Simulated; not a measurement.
# Pb2Mn2O6, r2SCAN: a self-consistent calculation at fixed positions

Program: an electronic-structure code (development build), plane waves with its own PAW datasets. The cell is a known structure type with other elements put in, at an estimated volume. It was generated, and needn't be a real material.

## Input

Lengths are in Å, energies in eV and positions fractional. Keys for the starting density, mixing and convergence are left out.

```yaml
crystal:
  lattice:
    - [3.91317641, 3.91317641, 0.0]
    - [0.0, 3.91317641, 4.15011387]
    - [3.91317641, 0.0, 4.15011387]
  atoms:
    - { symbol: Pb, position: [0.0, 0.0, 0.0] }
    - { symbol: Pb, position: [0.5, 0.5, 0.5] }
    - { symbol: Mn, position: [0.2316, 0.2684, 0.2684] }
    - { symbol: Mn, position: [0.7316, 0.7684, 0.7684] }
    - { symbol: O, position: [0.445, 0.055, 0.055] }
    - { symbol: O, position: [0.945, 0.555, 0.555] }
    - { symbol: O, position: [0.4455, 0.5545, 0.0545] }
    - { symbol: O, position: [0.9455, 0.0545, 0.5545] }
    - { symbol: O, position: [0.4455, 0.0545, 0.5545] }
    - { symbol: O, position: [0.9455, 0.5545, 0.0545] }
kpoints:
  mp_grid: { grid: [4, 4, 4], shift: [0.0, 0.0, 0.0] }
magnetization:
  spin_polarized: true
scf:
  occupations: { method: fermi_dirac, width: 0.0257 }
hamiltonian:
  pseudopotentials: { kind: paw }
  xc: r2scan
basis:
  ecutwfc: 500
```

## Result

- Free energy: -35061.6121 eV per cell, -3506.1612 eV per atom (its zero depends on the PAW datasets)
- Energy extrapolated to zero smearing: -35061.6112 eV per cell
- Valence electrons: 94
- k-points at the start of the run: 13
- Spin: collinear
- Total spin moment of the cell: about 6.0 μB

Electrons near each atom are the smooth valence density's integral over a sphere (radii in Å: Pb 1.40, Mn 1.40, O 0.95). The spheres may overlap, only waves up to 11 Å⁻¹ are summed, and the values aren't ionic charges. The spin moments are the program's own, from other spheres that don't overlap.

| Atom | Electrons | Spin moment, μB |
|---|---|---|
| Pb 1 | 11.79 | 0.01 |
| Pb 2 | 11.79 | 0.01 |
| Mn 3 | 15.18 | 2.49 |
| Mn 4 | 15.18 | 2.49 |
| O 5 | 5.66 | 0.07 |
| O 6 | 5.66 | 0.07 |
| O 7 | 5.66 | -0.03 |
| O 8 | 5.66 | -0.03 |
| O 9 | 5.66 | -0.03 |
| O 10 | 5.66 | -0.03 |

Long-wave Fourier components of the smooth valence density, as the integral over the cell of the density times exp(-iG·r), in electrons:

| h k l | d, Å | Re | Im |
|---|---|---|---|
| 0 1 1 | 4.150 | -11.9 | 11.8 |
| 1 0 1 | 3.913 | -14.7 | 0.00 |
| 1 1 0 | 3.913 | -14.7 | 0.00 |
| 1 0 -1 | 2.847 | 26.6 | -1.05 |
| 1 1 2 | 2.847 | 26.6 | 1.05 |
| 1 2 1 | 2.847 | 26.6 | 1.05 |
| 1 -1 0 | 2.847 | 26.6 | -1.05 |
| 0 1 -1 | 2.767 | 24.4 | 0.00 |
| 2 1 1 | 2.767 | 24.4 | 0.00 |
| 0 0 2 | 2.302 | 11.0 | -9.96 |
| 0 2 0 | 2.302 | 11.0 | -9.96 |
| 2 0 0 | 2.302 | 11.0 | 9.96 |
| 2 2 2 | 2.302 | 11.0 | -9.96 |
| 0 2 2 | 2.075 | 26.7 | -25.7 |

This state isn't known to be the ground state.
